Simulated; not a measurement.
# Mo2O8Cl2Fe2, PBE: a self-consistent calculation at fixed positions

Program: an electronic-structure code (development build), plane waves with its own PAW datasets. The cell is strained, with displaced atoms. It was generated, and needn't be a real material.

## Input

Lengths are in Å, energies in eV and positions fractional. Keys for the starting density, mixing and convergence are left out.

```yaml
crystal:
  lattice:
    - [6.600895, -0.02459, -0.058946]
    - [-0.02459, 6.541555, 0.174354]
    - [-0.044871, 0.132722, 4.913775]
  atoms:
    - { symbol: Mo, position: [0.747956, 0.246206, 0.996145] }
    - { symbol: Mo, position: [0.260454, 0.755692, 9.0e-05] }
    - { symbol: O, position: [0.250409, 0.964138, 0.20853] }
    - { symbol: O, position: [0.540617, 0.253744, 0.206498] }
    - { symbol: O, position: [0.245233, 0.538211, 0.201958] }
    - { symbol: O, position: [0.965669, 0.247564, 0.2112] }
    - { symbol: O, position: [0.745339, 0.034537, 0.792122] }
    - { symbol: O, position: [0.03818, 0.744246, 0.793246] }
    - { symbol: O, position: [0.752931, 0.460229, 0.789226] }
    - { symbol: O, position: [0.456424, 0.749907, 0.792648] }
    - { symbol: Cl, position: [0.256839, 0.248068, 0.709848] }
    - { symbol: Cl, position: [0.75026, 0.744915, 0.285859] }
    - { symbol: Fe, position: [0.253307, 0.25759, 0.272742] }
    - { symbol: Fe, position: [0.754883, 0.751285, 0.734711] }
kpoints:
  mp_grid: { grid: [3, 3, 4], shift: [0.0, 0.5, 0.5] }
magnetization:
  spin_polarized: false
scf:
  occupations: { method: fermi_dirac }
  lower_state_search: "off"
hamiltonian:
  pseudopotentials: { kind: paw }
  xc: pbe
basis:
  ecutwfc: 420
```

## Result

- Free energy: -25570.5221 eV per cell, -1826.4659 eV per atom (its zero depends on the PAW datasets)
- Energy extrapolated to zero smearing: -25570.2709 eV per cell
- Valence electrons: 122
- k-points at the start of the run: 18
- Spin: not polarised

Electrons near each atom are the smooth valence density's integral over a sphere (radii in Å: Mo 1.40, O 0.95, Cl 1.28, Fe 1.40). The spheres may overlap, only waves up to 11 Å⁻¹ are summed, and the values aren't ionic charges.

| Atom | Electrons |
|---|---|
| Mo 1 | 14.80 |
| Mo 2 | 15.02 |
| O 3 | 5.75 |
| O 4 | 5.78 |
| O 5 | 5.85 |
| O 6 | 5.74 |
| O 7 | 5.77 |
| O 8 | 5.75 |
| O 9 | 5.84 |
| O 10 | 5.86 |
| Cl 11 | 6.24 |
| Cl 12 | 6.22 |
| Fe 13 | 16.37 |
| Fe 14 | 16.28 |

Long-wave Fourier components of the smooth valence density, as its integral over the cell times exp(-iG·r), in electrons:

| h k l | d, Å | Re | Im |
|---|---|---|---|
| 1 0 0 | 6.600 | -0.80 | -0.21 |
| 0 1 0 | 6.534 | -0.16 | 0.01 |
| 0 0 1 | 4.908 | 26.6 | 0.31 |
| 1 -1 0 | 4.659 | 6.18 | 0.00 |
| 1 1 0 | 4.628 | -7.00 | 0.89 |
| 0 1 1 | 4.029 | -30.6 | 1.62 |
| 1 0 -1 | 3.972 | 30.5 | 0.18 |
| 1 0 1 | 3.905 | -31.8 | 0.62 |
| 0 1 -1 | 3.827 | 31.2 | 0.19 |
| 1 -1 -1 | 3.468 | -25.1 | 1.31 |
| 1 1 1 | 3.411 | 23.8 | -0.33 |
| 1 1 -1 | 3.325 | 23.6 | -0.21 |
| 2 0 0 | 3.300 | -49.9 | 2.00 |
| 1 -1 1 | 3.297 | -23.0 | -0.24 |

This state isn't known to be the ground state.
